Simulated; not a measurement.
# F12Na2V2Cs4H, RPBE: a self-consistent calculation at fixed positions

Program: an electronic-structure code (development build), plane waves with its own PAW datasets. The cell is a crystal's, with a point defect. It was generated, and needn't be a real material. It carries a charge of +1 e.

## Input

Lengths are in Å, energies in eV and positions fractional. Keys for the starting density, mixing and convergence are left out.

```yaml
crystal:
  lattice:
    - [-4.431755, 0.05695, 4.33]
    - [4.528856, 0.049923, 4.427102]
    - [-0.007027, 8.982443, 0.106872]
  atoms:
    - { symbol: F, position: [0.272036, 0.7309, 0.505297] }
    - { symbol: F, position: [0.76699, 0.228827, 0.00253] }
    - { symbol: F, position: [0.004561, 0.007691, 0.230407] }
    - { symbol: F, position: [0.502961, 0.49885, 0.726347] }
    - { symbol: F, position: [0.224597, 0.767007, 0.990659] }
    - { symbol: F, position: [0.728778, 0.268859, 0.504141] }
    - { symbol: F, position: [0.004439, 0.994841, 0.766728] }
    - { symbol: F, position: [0.502636, 0.502523, 0.267383] }
    - { symbol: F, position: [0.232766, 0.227995, 0.002184] }
    - { symbol: F, position: [0.732251, 0.725095, 0.496632] }
    - { symbol: F, position: [0.278346, 0.268814, 0.500787] }
    - { symbol: F, position: [0.77915, 0.771115, 0.001957] }
    - { symbol: Na, position: [0.992877, 0.000432, 0.495338] }
    - { symbol: Na, position: [0.497097, 0.506201, 0.997698] }
    - { symbol: V, position: [0.993612, 0.000925, 0.008501] }
    - { symbol: V, position: [0.495219, 0.503701, 0.500848] }
    - { symbol: Cs, position: [0.002436, 0.494804, 0.250915] }
    - { symbol: Cs, position: [0.502622, 0.004225, 0.752847] }
    - { symbol: Cs, position: [0.995644, 0.508948, 0.744396] }
    - { symbol: Cs, position: [0.504071, 0.004563, 0.253318] }
    - { symbol: H, position: [0.806752, 0.813352, 0.407949] }
kpoints:
  mp_grid: { grid: [3, 3, 2], shift: [0.0, 0.0, 0.0] }
magnetization:
  spin_polarized: false
scf:
  occupations: { method: fermi_dirac }
  lower_state_search: "off"
hamiltonian:
  pseudopotentials: { kind: paw }
  xc: rpbe
total_charge: 1
basis:
  ecutwfc: 420
```

## Result

- Free energy: -41299.4902 eV per cell, -1966.6424 eV per atom (its zero depends on the PAW datasets)
- Energy extrapolated to zero smearing: -41299.1255 eV per cell
- Valence electrons: 164
- k-points at the start of the run: 10
- Spin: not polarised

Electrons near each atom are the smooth valence density's integral over a sphere (radii in Å: F 0.96, Na 1.40, V 1.40, Cs 1.40, H 0.66). The spheres may overlap, only waves up to 11 Å⁻¹ are summed, and the values aren't ionic charges.

| Atom | Electrons |
|---|---|
| F 1 | 6.69 |
| F 2 | 6.68 |
| F 3 | 6.69 |
| F 4 | 6.69 |
| F 5 | 6.68 |
| F 6 | 6.69 |
| F 7 | 6.67 |
| F 8 | 6.68 |
| F 9 | 6.69 |
| F 10 | 6.79 |
| F 11 | 6.70 |
| F 12 | 6.70 |
| Na 13 | 8.31 |
| Na 14 | 8.24 |
| V 15 | 12.21 |
| V 16 | 12.28 |
| Cs 17 | 6.72 |
| Cs 18 | 6.72 |
| Cs 19 | 6.72 |
| Cs 20 | 6.72 |
| H 21 | 0.81 |

Long-wave Fourier components of the smooth valence density, as the integral over the cell of the density times exp(-iG·r), in electrons:

| h k l | d, Å | Re | Im |
|---|---|---|---|
| 0 0 1 | 8.980 | -1.14 | -0.67 |
| 0 1 0 | 6.331 | 0.25 | 0.72 |
| 1 0 0 | 6.194 | 0.18 | 1.10 |
| 0 1 1 | 5.214 | 14.6 | -1.26 |
| 1 0 1 | 5.143 | 16.6 | -1.30 |
| 0 1 -1 | 5.136 | 16.4 | 0.71 |
| 1 0 -1 | 5.055 | 14.7 | 0.68 |
| 0 0 2 | 4.490 | 40.2 | -0.90 |
| 1 -1 0 | 4.479 | 40.7 | -0.17 |
| 1 1 0 | 4.377 | 40.4 | 1.94 |
| 1 -1 1 | 4.012 | 1.13 | -1.84 |
| 1 -1 -1 | 4.005 | -1.76 | 1.72 |
| 1 1 1 | 3.972 | -0.41 | 0.72 |
| 1 1 -1 | 3.898 | 0.78 | -0.38 |

This state isn't known to be the ground state.
